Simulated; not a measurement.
# LaTl, PBE: a self-consistent calculation at fixed positions

Program: an electronic-structure code (development build), plane waves with its own PAW datasets. The cell is a known structure type with other elements put in, then strained and with its atoms displaced. It was generated, and needn't be a real material.

## Input

Lengths are in Å, energies in eV and positions fractional. Keys for the starting density, mixing and convergence are left out.

```yaml
crystal:
  lattice:
    - [-0.000742, 3.080635, 3.090578]
    - [3.179003, -0.011677, 3.101514]
    - [3.180196, 3.092763, -0.012871]
  atoms:
    - { symbol: La, position: [0.042732, 0.956749, 0.977834] }
    - { symbol: Tl, position: [0.436912, 0.453256, 0.547447] }
kpoints:
  mp_grid: { grid: [5, 5, 5], shift: [0.0, 0.5, 0.5] }
magnetization:
  spin_polarized: false
scf:
  occupations: { method: fermi_dirac }
  lower_state_search: "off"
hamiltonian:
  pseudopotentials: { kind: paw }
  xc: pbe
basis:
  ecutwfc: 420
```

## Result

- Free energy: -17693.8094 eV per cell, -8846.9047 eV per atom (its zero depends on the PAW datasets)
- Energy extrapolated to zero smearing: -17693.7563 eV per cell
- Valence electrons: 24
- k-points at the start of the run: 63
- Spin: not polarised

Electrons near each atom are the smooth valence density's integral over a sphere (radii in Å: La 1.40, Tl 1.40). The spheres may overlap, only waves up to 11 Å⁻¹ are summed, and the values aren't ionic charges.

| Atom | Electrons |
|---|---|
| La 1 | 8.32 |
| Tl 2 | 11.55 |

Long-wave Fourier components of the smooth valence density, as its integral over the cell times exp(-iG·r), in electrons:

| h k l | d, Å | Re | Im |
|---|---|---|---|
| 0 0 1 | 3.618 | -2.67 | 3.18 |
| 0 1 0 | 3.616 | -2.82 | -0.99 |
| 1 0 0 | 3.599 | -2.53 | -4.61 |
| 1 1 1 | 3.598 | -2.41 | -2.41 |
| 0 1 1 | 3.180 | 11.3 | 1.67 |
| 1 1 0 | 3.102 | 9.62 | 4.60 |
| 1 0 1 | 3.092 | 11.1 | 0.18 |
| 1 0 -1 | 2.221 | 5.36 | 2.06 |
| 1 2 1 | 2.220 | 5.38 | 3.69 |
| 1 1 2 | 2.217 | 6.46 | 1.00 |
| 1 -1 0 | 2.217 | 6.24 | -0.61 |
| 0 1 -1 | 2.199 | 5.66 | 2.74 |
| 2 1 1 | 2.182 | 5.02 | 2.85 |
| 0 1 2 | 1.910 | -2.24 | 1.65 |

This state isn't known to be the ground state.
